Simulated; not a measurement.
# N2W2, PBE: a self-consistent calculation at fixed positions

Program: an electronic-structure code (development build), plane waves with its own PAW datasets. The cell is strained, with displaced atoms. It was generated, and needn't be a real material.

## Input

Lengths are in Å, energies in eV and positions fractional. Keys for the starting density, mixing and convergence are left out.

```yaml
crystal:
  lattice:
    - [-2.014811, 3.965956, 2.044203]
    - [1.997941, -0.010388, 2.048108]
    - [1.985971, 1.967767, 0.001582]
  atoms:
    - { symbol: "N", position: [0.24986, 0.736218, 0.508907] }
    - { symbol: "N", position: [0.749103, 0.247062, 0.506478] }
    - { symbol: W, position: [0.001608, 0.989809, 0.994682] }
    - { symbol: W, position: [0.493344, 0.504684, 0.980583] }
kpoints:
  mp_grid: { grid: [4, 7, 8], shift: [0.5, 0.5, 0.5] }
magnetization:
  spin_polarized: false
scf:
  occupations: { method: fermi_dirac }
  lower_state_search: "off"
hamiltonian:
  pseudopotentials: { kind: paw }
  xc: pbe
basis:
  ecutwfc: 420
```

## Result

- Free energy: -21532.8794 eV per cell, -5383.2199 eV per atom (its zero depends on the PAW datasets)
- Energy extrapolated to zero smearing: -21532.8498 eV per cell
- Valence electrons: 38
- k-points at the start of the run: 112
- Spin: not polarised

Electrons near each atom are the smooth valence density's integral over a sphere (radii in Å: N 1.02, W 1.40). The spheres may overlap, only waves up to 11 Å⁻¹ are summed, and the values aren't ionic charges.

| Atom | Electrons |
|---|---|
| N 1 | 5.73 |
| N 2 | 5.64 |
| W 3 | 14.08 |
| W 4 | 14.12 |

Long-wave Fourier components of the smooth valence density, as the integral over the cell of the density times exp(-iG·r), in electrons:

| h k l | d, Å | Re | Im |
|---|---|---|---|
| 1 0 0 | 4.646 | -0.01 | -0.55 |
| 0 1 0 | 2.458 | -0.20 | 0.53 |
| 0 1 1 | 2.405 | 0.14 | 0.03 |
| 1 0 1 | 2.388 | 0.13 | -0.78 |
| 1 -1 0 | 2.326 | 5.14 | 0.26 |
| 2 0 0 | 2.323 | 5.12 | 0.30 |
| 1 1 1 | 2.310 | 5.00 | 1.13 |
| 0 0 1 | 2.307 | 5.01 | 1.09 |
| 1 1 0 | 2.046 | 12.7 | 0.52 |
| 1 -1 -1 | 1.996 | 12.1 | -0.62 |
| 2 0 1 | 1.978 | 11.8 | 0.66 |
| 1 0 -1 | 1.848 | -0.02 | 0.13 |
| 2 1 1 | 1.842 | -0.05 | -0.32 |
| 2 -1 0 | 1.836 | 0.16 | -0.65 |

This state isn't known to be the ground state.
